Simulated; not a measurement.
# Bi2O4HoCl, r2SCAN: a self-consistent calculation at fixed positions

Program: an electronic-structure code (development build), plane waves with its own PAW datasets. The cell is a known structure type with other elements put in, then strained and with its atoms displaced. It was generated, and needn't be a real material.

## Input

Lengths are in Å, energies in eV and positions fractional. Keys for the starting density, mixing and convergence are left out.

```yaml
crystal:
  lattice:
    - [3.842556, -0.034285, 0.003295]
    - [-0.034285, 3.787087, -0.006259]
    - [0.007794, -0.014804, 8.94973]
  atoms:
    - { symbol: Bi, position: [0.508115, 0.46978, 0.735321] }
    - { symbol: Bi, position: [0.494849, 0.496139, 0.264729] }
    - { symbol: O, position: [0.488073, 0.996632, 0.852478] }
    - { symbol: O, position: [0.01104, 0.4946, 0.851356] }
    - { symbol: O, position: [0.493592, 0.018163, 0.13985] }
    - { symbol: O, position: [0.981473, 0.483189, 0.16254] }
    - { symbol: Ho, position: [0.01276, 0.977981, 0.002492] }
    - { symbol: Cl, position: [0.998368, 0.99625, 0.4949] }
kpoints:
  mp_grid: { grid: [5, 5, 2], shift: [0.5, 0.5, 0.5] }
magnetization:
  spin_polarized: false
scf:
  occupations: { method: gaussian, width: 0.0694 }
  lower_state_search: standard
hamiltonian:
  pseudopotentials: { kind: paw }
  xc: r2scan
basis:
  ecutwfc: 500
```

## Result

- Free energy: -39513.6984 eV per cell, -4939.2123 eV per atom (its zero depends on the PAW datasets)
- Energy extrapolated to zero smearing: -39513.6657 eV per cell
- Valence electrons: 82
- k-points at the start of the run: 25
- Spin: not polarised

Electrons near each atom are the smooth valence density's integral over a sphere (radii in Å: Bi 1.40, O 0.95, Ho 1.40, Cl 1.28). The spheres may overlap, only waves up to 11 Å⁻¹ are summed, and the values aren't ionic charges.

| Atom | Electrons |
|---|---|
| Bi 1 | 12.84 |
| Bi 2 | 12.87 |
| O 3 | 5.79 |
| O 4 | 5.78 |
| O 5 | 5.79 |
| O 6 | 5.81 |
| Ho 7 | 19.04 |
| Cl 8 | 6.20 |

Long-wave Fourier components of the smooth valence density, as the integral over the cell of the density times exp(-iG·r), in electrons:

| h k l | d, Å | Re | Im |
|---|---|---|---|
| 0 0 1 | 8.950 | 24.3 | -0.63 |
| 0 0 2 | 4.475 | -5.66 | 0.06 |
| 1 0 0 | 3.842 | 0.90 | -1.38 |
| 0 1 0 | 3.787 | 0.97 | -0.95 |
| 1 0 1 | 3.533 | 11.9 | -2.24 |
| 1 0 -1 | 3.528 | 11.6 | -0.76 |
| 0 1 -1 | 3.491 | 12.1 | 1.24 |
| 0 1 1 | 3.483 | 13.5 | 1.63 |
| 0 0 3 | 2.983 | -2.66 | -0.41 |
| 1 0 2 | 2.917 | 31.3 | -0.95 |
| 1 0 -2 | 2.913 | 29.3 | -1.38 |
| 0 1 -2 | 2.895 | 33.4 | 4.36 |
| 0 1 2 | 2.886 | 31.3 | 3.14 |
| 1 -1 0 | 2.721 | 12.2 | -4.87 |

This state isn't known to be the ground state. Spin polarisation was switched off, and a magnetic state may lie much lower.
